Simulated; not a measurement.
# K2LiAlF6, a composed functional: a self-consistent calculation at fixed positions

Program: an electronic-structure code (development build), plane waves with its own PAW datasets. The cell is a slab in vacuum. It was generated, and needn't be a real material.

## Input

Lengths are in Å, energies in eV and positions fractional. Keys for the starting density, mixing and convergence are left out.

```yaml
crystal:
  lattice:
    - [5.705925, 0.0, 0.0]
    - [-2.901532, -4.673078, 0.0]
    - [0.0, 0.0, 20.78953513]
  atoms:
    - { symbol: K, position: [0.695829, 0.295227, 0.42659461] }
    - { symbol: K, position: [0.074802, 0.970064, 0.53959745] }
    - { symbol: Li, position: [0.365062, 0.645088, 0.47778974] }
    - { symbol: Al, position: [0.683733, 0.240232, 0.59114045] }
    - { symbol: F, position: [0.162517, 0.795199, 0.40885955] }
    - { symbol: F, position: [0.204652, 0.306234, 0.41407761] }
    - { symbol: F, position: [0.560013, 0.44299, 0.53683662] }
    - { symbol: F, position: [0.63369, 0.033855, 0.54026157] }
    - { symbol: F, position: [0.018646, 0.446176, 0.54012368] }
    - { symbol: F, position: [0.748816, 0.8646, 0.41041738] }
kpoints:
  mp_grid: { grid: [4, 4, 1], shift: [0.0, 0.5, 0.0] }
magnetization:
  spin_polarized: false
scf:
  occupations: { method: fermi_dirac }
  lower_state_search: "off"
hamiltonian:
  pseudopotentials: { kind: paw }
  xc: { exchange: r2scan, correlation: pbe }
efield:
  axis: 3
  dipole_correction: true
  amplitude: 0.106
basis:
  ecutwfc: 500
```

## Result

- Free energy: -8692.2448 eV per cell, -869.2245 eV per atom (its zero depends on the PAW datasets)
- Energy extrapolated to zero smearing: -8692.0892 eV per cell
- Valence electrons: 66
- k-points at the start of the run: 8
- Spin: not polarised

Electrons near each atom are the smooth valence density's integral over a sphere (radii in Å: K 1.40, Li 1.40, Al 1.40, F 0.96). The spheres may overlap, only waves up to 11 Å⁻¹ are summed, and the values aren't ionic charges.

| Atom | Electrons |
|---|---|
| K 1 | 7.85 |
| K 2 | 7.84 |
| Li 3 | 2.69 |
| Al 4 | 4.34 |
| F 5 | 6.56 |
| F 6 | 6.55 |
| F 7 | 6.75 |
| F 8 | 6.93 |
| F 9 | 6.77 |
| F 10 | 6.54 |

Long-wave Fourier components of the smooth valence density, as the integral over the cell of the density times exp(-iG·r), in electrons:

| h k l | d, Å | Re | Im |
|---|---|---|---|
| 0 0 1 | 20.790 | -59.9 | -6.82 |
| 0 0 2 | 10.395 | 43.4 | 10.3 |
| 0 0 3 | 6.930 | -22.0 | -8.15 |
| 0 0 4 | 5.197 | 1.72 | 0.19 |
| 1 -1 0 | 4.893 | -2.46 | -0.81 |
| 1 0 0 | 4.848 | 3.02 | 4.08 |
| 1 -1 1 | 4.762 | 3.19 | -0.78 |
| 1 -1 -1 | 4.762 | 1.49 | 2.18 |
| 1 0 1 | 4.721 | -4.13 | -5.12 |
| 1 0 -1 | 4.721 | -0.83 | -2.56 |
| 0 1 0 | 4.673 | 1.32 | -5.58 |
| 0 1 1 | 4.559 | 1.25 | 4.56 |
| 0 1 -1 | 4.559 | -2.87 | 6.17 |
| 1 -1 2 | 4.427 | -3.52 | 1.85 |

This state isn't known to be the ground state.
